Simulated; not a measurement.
# Br6Dy2, LDA: a self-consistent calculation at fixed positions

Program: an electronic-structure code (development build), plane waves with its own PAW datasets. The cell is a known structure type with other elements put in, then strained and with its atoms displaced. It was generated, and needn't be a real material.

## Input

Lengths are in Å, energies in eV and positions fractional. Keys for the starting density, mixing and convergence are left out.

```yaml
crystal:
  lattice:
    - [4.04626, 0.062883, -0.008353]
    - [1.925782, -5.952313, -0.136291]
    - [0.018622, -0.190249, -8.957591]
  atoms:
    - { symbol: Br, position: [0.565693, 0.849964, 0.751007] }
    - { symbol: Br, position: [0.393976, 0.152862, 0.235834] }
    - { symbol: Br, position: [0.145467, 0.694321, 0.432256] }
    - { symbol: Br, position: [0.837105, 0.29059, 0.905735] }
    - { symbol: Br, position: [0.84623, 0.274969, 0.572556] }
    - { symbol: Br, position: [0.162966, 0.68734, 0.054655] }
    - { symbol: Dy, position: [0.189002, 0.539665, 0.751576] }
    - { symbol: Dy, position: [0.75356, 0.47143, 0.255326] }
kpoints:
  mp_grid: { grid: [5, 3, 2], shift: [0.0, 0.0, 0.0] }
magnetization:
  spin_polarized: false
scf:
  occupations: { method: fermi_dirac }
  lower_state_search: "off"
hamiltonian:
  pseudopotentials: { kind: paw }
  xc: lda
basis:
  ecutwfc: 420
```

## Result

- Free energy: -36951.0971 eV per cell, -4618.8871 eV per atom (its zero depends on the PAW datasets)
- Energy extrapolated to zero smearing: -36950.2628 eV per cell
- Valence electrons: 82
- k-points at the start of the run: 16
- Spin: not polarised

Electrons near each atom are the smooth valence density's integral over a sphere (radii in Å: Br 1.40, Dy 1.40). The spheres may overlap, only waves up to 11 Å⁻¹ are summed, and the values aren't ionic charges.

| Atom | Electrons |
|---|---|
| Br 1 | 6.11 |
| Br 2 | 6.08 |
| Br 3 | 6.09 |
| Br 4 | 6.09 |
| Br 5 | 6.05 |
| Br 6 | 6.09 |
| Dy 7 | 17.87 |
| Dy 8 | 17.80 |

Long-wave Fourier components of the smooth valence density, as its integral over the cell times exp(-iG·r), in electrons:

| h k l | d, Å | Re | Im |
|---|---|---|---|
| 0 0 1 | 8.951 | -0.08 | 1.62 |
| 0 1 0 | 5.977 | -33.5 | 0.58 |
| 0 1 1 | 5.074 | -6.74 | 0.92 |
| 0 1 -1 | 4.874 | 6.76 | -0.28 |
| 0 0 2 | 4.476 | -29.1 | 1.80 |
| 1 0 0 | 3.869 | 7.93 | 0.26 |
| 1 1 0 | 3.795 | 3.17 | 0.19 |
| 0 1 2 | 3.660 | 20.1 | -1.66 |
| 1 0 -1 | 3.563 | -18.5 | -6.08 |
| 1 0 1 | 3.540 | 16.9 | 3.61 |
| 1 1 1 | 3.517 | -20.1 | -1.93 |
| 0 1 -2 | 3.510 | 20.9 | 2.37 |
| 1 1 -1 | 3.470 | 19.1 | 3.41 |
| 0 2 0 | 2.989 | 11.8 | -3.12 |

This state isn't known to be the ground state.
